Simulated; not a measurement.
# AgMgAs, a composed functional: a self-consistent calculation at fixed positions

Program: an electronic-structure code (development build), plane waves with its own PAW datasets. The cell is strained, with displaced atoms. It was generated, and needn't be a real material.

## Input

Lengths are in Å, energies in eV and positions fractional. Keys for the starting density, mixing and convergence are left out.

```yaml
crystal:
  lattice:
    - [-0.004594, 3.092497, 3.093015]
    - [3.078944, 0.000276, 3.088145]
    - [3.076631, 3.085313, 0.002589]
  atoms:
    - { symbol: Ag, position: [0.272953, 0.214779, 0.214091] }
    - { symbol: Mg, position: [0.995528, 0.02577, 0.997454] }
    - { symbol: As, position: [0.562066, 0.454669, 0.496503] }
kpoints:
  mp_grid: { grid: [3, 3, 3], shift: [0, 0, 0] }
magnetization:
  spin_polarized: false
scf:
  occupations: { method: fermi_dirac }
hamiltonian:
  pseudopotentials: { kind: paw }
  xc: { preset: r2scan0, exx: 0.286 }
basis:
  ecutwfc: 500
```

## Result

The hybrid ran on the mesh above. Its free energy and density were then corrected to a 5×5×5 mesh, by adding the change that an r2SCAN run showed between the two meshes.

- Free energy: -14393.7156 eV per cell, -4797.9052 eV per atom (its zero depends on the PAW datasets)
- Valence electrons: 44
- k-points at the start of the run: 14
- Spin: not polarised

Electrons near each atom are the smooth valence density's integral over a sphere (radii in Å: Ag 1.40, Mg 1.40, As 1.40). The spheres may overlap, only waves up to 11 Å⁻¹ are summed, and the values aren't ionic charges.

| Atom | Electrons |
|---|---|
| Ag 1 | 18.38 |
| Mg 2 | 8.97 |
| As 3 | 14.18 |

Long-wave Fourier components of the smooth valence density, as the integral over the cell of the density times exp(-iG·r), in electrons:

| h k l | d, Å | Re | Im |
|---|---|---|---|
| 1 0 0 | 3.570 | -4.85 | -9.46 |
| 1 1 1 | 3.563 | -7.88 | 13.5 |
| 0 1 0 | 3.562 | -0.17 | -18.1 |
| 0 0 1 | 3.559 | -0.48 | -13.9 |
| 1 1 0 | 3.089 | 4.39 | -3.04 |
| 1 0 1 | 3.089 | 3.83 | -4.43 |
| 0 1 1 | 3.080 | 5.18 | -3.56 |
| 2 1 1 | 2.187 | 22.1 | -2.54 |
| 1 -1 0 | 2.183 | 20.7 | -6.98 |
| 1 0 -1 | 2.182 | 21.8 | -6.39 |
| 0 1 -1 | 2.182 | 22.8 | 0.85 |
| 1 2 1 | 2.180 | 21.4 | 4.53 |
| 1 1 2 | 2.179 | 21.7 | 3.64 |
| 2 0 1 | 1.865 | 1.13 | 12.4 |

This state isn't known to be the ground state.
